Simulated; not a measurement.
# Br8Pa2, r2SCAN: a self-consistent calculation at fixed positions

Program: an electronic-structure code (development build), plane waves with its own PAW datasets. The cell matches entry 1527192 of the Crystallography Open Database, at 1.023 times its volume per atom.

## Input

Lengths are in Å, energies in eV and positions fractional. Keys for the starting density, mixing and convergence are left out.

```yaml
crystal:
  lattice:
    - [-4.445298, 4.445298, 4.008526]
    - [4.445298, -4.445298, 4.008526]
    - [4.445298, 4.445298, -4.008526]
  atoms:
    - { symbol: Br, position: [0.361, 0.804, 0.557] }
    - { symbol: Br, position: [0.804, 0.747, 0.443] }
    - { symbol: Br, position: [0.747, 0.804, 0.943] }
    - { symbol: Br, position: [0.804, 0.361, 0.057] }
    - { symbol: Br, position: [0.639, 0.196, 0.443] }
    - { symbol: Br, position: [0.196, 0.639, 0.943] }
    - { symbol: Br, position: [0.253, 0.196, 0.057] }
    - { symbol: Br, position: [0.196, 0.253, 0.557] }
    - { symbol: Pa, position: [0.125, 0.875, 0.25] }
    - { symbol: Pa, position: [0.875, 0.125, 0.75] }
kpoints:
  mp_grid: { grid: [3, 3, 3], shift: [0.5, 0.5, 0.5] }
magnetization:
  spin_polarized: false
scf:
  occupations: { method: gaussian, width: 0.0105 }
  lower_state_search: "off"
hamiltonian:
  pseudopotentials: { kind: paw }
  xc: r2scan
basis:
  ecutwfc: 500
```

## Result

- Free energy: -49673.8556 eV per cell, -4967.3856 eV per atom (its zero depends on the PAW datasets)
- Energy extrapolated to zero smearing: -49673.8550 eV per cell
- Valence electrons: 82
- k-points at the start of the run: 6
- Spin: not polarised

Electrons near each atom are the smooth valence density's integral over a sphere (radii in Å: Br 1.40, Pa 1.40). The spheres may overlap, only waves up to 11 Å⁻¹ are summed, and the values aren't ionic charges.

| Atom | Electrons |
|---|---|
| Br 1 | 6.15 |
| Br 2 | 6.15 |
| Br 3 | 6.15 |
| Br 4 | 6.15 |
| Br 5 | 6.15 |
| Br 6 | 6.15 |
| Br 7 | 6.15 |
| Br 8 | 6.15 |
| Pa 9 | 9.59 |
| Pa 10 | 9.59 |

Long-wave Fourier components of the smooth valence density, as its integral over the cell times exp(-iG·r), in electrons:

| h k l | d, Å | Re | Im |
|---|---|---|---|
| 0 1 0 | 5.954 | 13.5 | 0.00 |
| 0 1 -1 | 5.954 | -13.5 | 0.00 |
| 1 0 0 | 5.954 | 13.5 | 0.00 |
| 1 0 -1 | 5.954 | 13.5 | 0.00 |
| 1 -1 1 | 4.445 | -19.7 | 0.00 |
| 1 -1 -1 | 4.445 | 19.7 | 0.00 |
| 0 1 1 | 3.562 | -0.18 | 0.00 |
| 0 1 -2 | 3.562 | 0.18 | 0.00 |
| 1 0 1 | 3.562 | 0.18 | 0.00 |
| 1 0 -2 | 3.562 | 0.18 | 0.00 |
| 1 -2 0 | 3.562 | 0.18 | 0.00 |
| 1 -2 1 | 3.562 | 0.18 | 0.00 |
| 2 -1 0 | 3.562 | 0.18 | 0.00 |
| 2 -1 -1 | 3.562 | -0.18 | 0.00 |

This state isn't known to be the ground state.
